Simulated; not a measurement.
# Se4Cu2Ga2, PBEsol: a self-consistent calculation at fixed positions

Program: an electronic-structure code (development build), plane waves with its own PAW datasets. The cell is a known structure type with other elements put in, at an estimated volume. It was generated, and needn't be a real material.

## Input

Lengths are in Å, energies in eV and positions fractional. Keys for the starting density, mixing and convergence are left out.

```yaml
crystal:
  lattice:
    - [0.0, 5.781968, 0.0]
    - [5.781968, 0.0, 0.0]
    - [2.890984, 2.890984, -5.621386]
  atoms:
    - { symbol: Se, position: [0.375, 0.385, 0.75] }
    - { symbol: Se, position: [0.615, 0.125, 0.25] }
    - { symbol: Se, position: [0.875, 0.865, 0.75] }
    - { symbol: Se, position: [0.135, 0.625, 0.25] }
    - { symbol: Cu, position: [0.0, 0.0, 0.0] }
    - { symbol: Cu, position: [0.75, 0.25, 0.5] }
    - { symbol: Ga, position: [0.5, 0.5, 0.0] }
    - { symbol: Ga, position: [0.25, 0.75, 0.5] }
kpoints:
  mp_grid: { grid: [4, 4, 3], shift: [0.5, 0.5, 0.5] }
magnetization:
  spin_polarized: false
scf:
  occupations: { method: cold, width: 0.0273 }
  lower_state_search: "off"
hamiltonian:
  pseudopotentials: { kind: paw }
  xc: pbesol
basis:
  ecutwfc: 420
```

## Result

- Free energy: -42364.0106 eV per cell, -5295.5013 eV per atom (its zero depends on the PAW datasets)
- Energy extrapolated to zero smearing: -42364.0106 eV per cell
- Valence electrons: 128
- k-points at the start of the run: 16
- Spin: not polarised

Electrons near each atom are the smooth valence density's integral over a sphere (radii in Å: Se 1.40, Cu 1.40, Ga 1.40). The spheres may overlap, only waves up to 11 Å⁻¹ are summed, and the values aren't ionic charges.

| Atom | Electrons |
|---|---|
| Se 1 | 15.06 |
| Se 2 | 15.06 |
| Se 3 | 15.06 |
| Se 4 | 15.06 |
| Cu 5 | 18.39 |
| Cu 6 | 18.39 |
| Ga 7 | 12.07 |
| Ga 8 | 12.07 |

Long-wave Fourier components of the smooth valence density, as its integral over the cell times exp(-iG·r), in electrons:

| h k l | d, Å | Re | Im |
|---|---|---|---|
| 0 1 0 | 5.142 | 4.82 | -4.82 |
| 0 1 1 | 5.142 | 4.82 | 4.82 |
| 1 0 0 | 5.142 | 4.82 | 4.82 |
| 1 0 1 | 5.142 | 4.82 | -4.82 |
| 1 1 0 | 3.306 | 49.3 | 46.0 |
| 1 1 2 | 3.306 | 49.3 | -46.0 |
| 1 -1 1 | 3.306 | 49.3 | 46.0 |
| 1 -1 -1 | 3.306 | 49.3 | -46.0 |
| 0 1 2 | 3.145 | 6.68 | -6.68 |
| 0 1 -1 | 3.145 | 6.68 | 6.68 |
| 1 0 2 | 3.145 | 6.68 | 6.68 |
| 1 0 -1 | 3.145 | 6.68 | -6.68 |
| 0 2 1 | 2.891 | 4.11 | 0.00 |
| 2 0 1 | 2.891 | 4.11 | 0.00 |

This state isn't known to be the ground state.
